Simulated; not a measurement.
# Cl8Lu2, PBE: a self-consistent calculation at fixed positions

Program: an electronic-structure code (development build), plane waves with its own PAW datasets. The cell is a known structure type with other elements put in, at an estimated volume. It was generated, and needn't be a real material.

## Input

Lengths are in Å, energies in eV and positions fractional. Keys for the starting density, mixing and convergence are left out.

```yaml
crystal:
  lattice:
    - [-4.154279, 4.154279, 3.654453]
    - [4.154279, -4.154279, 3.654453]
    - [4.154279, 4.154279, -3.654453]
  atoms:
    - { symbol: Cl, position: [0.3625, 0.7992, 0.5633] }
    - { symbol: Cl, position: [0.7992, 0.7359, 0.4367] }
    - { symbol: Cl, position: [0.7359, 0.7992, 0.9367] }
    - { symbol: Cl, position: [0.7992, 0.3625, 0.0633] }
    - { symbol: Cl, position: [0.6375, 0.2008, 0.4367] }
    - { symbol: Cl, position: [0.2008, 0.6375, 0.9367] }
    - { symbol: Cl, position: [0.2641, 0.2008, 0.0633] }
    - { symbol: Cl, position: [0.2008, 0.2641, 0.5633] }
    - { symbol: Lu, position: [0.875, 0.125, 0.75] }
    - { symbol: Lu, position: [0.125, 0.875, 0.25] }
kpoints:
  mp_grid: { grid: [4, 4, 3], shift: [0.5, 0.5, 0.5] }
magnetization:
  spin_polarized: false
scf:
  occupations: { method: fermi_dirac }
  lower_state_search: "off"
hamiltonian:
  pseudopotentials: { kind: paw }
  xc: pbe
basis:
  ecutwfc: 420
```

## Result

- Free energy: -38116.3802 eV per cell, -3811.6380 eV per atom (its zero depends on the PAW datasets)
- Energy extrapolated to zero smearing: -38116.1931 eV per cell
- Valence electrons: 106
- k-points at the start of the run: 16
- Spin: not polarised

Electrons near each atom are the smooth valence density's integral over a sphere (radii in Å: Cl 1.28, Lu 1.40). The spheres may overlap, only waves up to 11 Å⁻¹ are summed, and the values aren't ionic charges.

| Atom | Electrons |
|---|---|
| Cl 1 | 6.15 |
| Cl 2 | 6.15 |
| Cl 3 | 6.15 |
| Cl 4 | 6.15 |
| Cl 5 | 6.15 |
| Cl 6 | 6.15 |
| Cl 7 | 6.15 |
| Cl 8 | 6.15 |
| Lu 9 | 22.72 |
| Lu 10 | 22.72 |

Long-wave Fourier components of the smooth valence density, as its integral over the cell times exp(-iG·r), in electrons:

| h k l | d, Å | Re | Im |
|---|---|---|---|
| 0 1 0 | 5.488 | 29.1 | 0.00 |
| 0 1 -1 | 5.488 | -29.1 | 0.00 |
| 1 0 0 | 5.488 | 29.1 | 0.00 |
| 1 0 -1 | 5.488 | 29.1 | 0.00 |
| 1 -1 1 | 4.154 | -45.3 | 0.00 |
| 1 -1 -1 | 4.154 | 45.3 | 0.00 |
| 0 1 1 | 3.312 | 16.3 | 0.00 |
| 0 1 -2 | 3.312 | -16.3 | 0.00 |
| 1 0 1 | 3.312 | -16.3 | 0.00 |
| 1 0 -2 | 3.312 | -16.3 | 0.00 |
| 1 -2 0 | 3.312 | -16.3 | 0.00 |
| 1 -2 1 | 3.312 | -16.3 | 0.00 |
| 2 -1 0 | 3.312 | -16.3 | 0.00 |
| 2 -1 -1 | 3.312 | 16.3 | 0.00 |

This state isn't known to be the ground state.
